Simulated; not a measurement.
# TeIBi, PBE: a self-consistent calculation at fixed positions

Program: an electronic-structure code (development build), plane waves with its own PAW datasets. The cell is strained, with displaced atoms. It was generated, and needn't be a real material.

## Input

Lengths are in Å, energies in eV and positions fractional. Keys for the starting density, mixing and convergence are left out.

```yaml
crystal:
  lattice:
    - [4.428598, -0.000627, 0.003304]
    - [-2.214842, 3.793742, 0.056673]
    - [0.005196, 0.105919, 6.820522]
  atoms:
    - { symbol: Te, position: [0.665139, 0.308976, 0.42986] }
    - { symbol: I, position: [0.32676, 0.660386, 0.718233] }
    - { symbol: Bi, position: [0.005924, 0.995328, 0.996974] }
kpoints:
  mp_grid: { grid: [5, 5, 3], shift: [0.5, 0.0, 0.0] }
magnetization:
  spin_polarized: false
scf:
  occupations: { method: fermi_dirac }
  lower_state_search: "off"
hamiltonian:
  pseudopotentials: { kind: paw }
  xc: pbe
basis:
  ecutwfc: 420
```

## Result

- Free energy: -26888.1396 eV per cell, -8962.7132 eV per atom (its zero depends on the PAW datasets)
- Energy extrapolated to zero smearing: -26888.1147 eV per cell
- Valence electrons: 48
- k-points at the start of the run: 38
- Spin: not polarised

Electrons near each atom are the smooth valence density's integral over a sphere (radii in Å: Te 1.40, I 1.40, Bi 1.40). The spheres may overlap, only waves up to 11 Å⁻¹ are summed, and the values aren't ionic charges.

| Atom | Electrons |
|---|---|
| Te 1 | 13.95 |
| I 2 | 14.97 |
| Bi 3 | 12.62 |

Long-wave Fourier components of the smooth valence density, as its integral over the cell times exp(-iG·r), in electrons:

| h k l | d, Å | Re | Im |
|---|---|---|---|
| 0 0 1 | 6.818 | -2.97 | 8.87 |
| 1 -1 0 | 3.825 | -3.22 | 0.91 |
| 1 0 0 | 3.824 | -1.53 | -1.31 |
| 0 1 0 | 3.792 | -0.75 | -0.04 |
| 0 0 2 | 3.409 | 5.21 | 4.14 |
| 1 0 1 | 3.359 | 27.8 | -9.00 |
| 0 1 1 | 3.358 | 0.05 | 3.09 |
| 1 -1 -1 | 3.356 | 28.3 | 7.35 |
| 1 -1 1 | 3.316 | 2.74 | 2.29 |
| 1 0 -1 | 3.311 | 1.09 | -3.76 |
| 0 1 -1 | 3.271 | 25.9 | 10.9 |
| 0 1 2 | 2.575 | 17.6 | -11.6 |
| 1 0 2 | 2.566 | -0.65 | 9.96 |
| 1 -1 -2 | 2.563 | -0.35 | -9.51 |

This state isn't known to be the ground state.
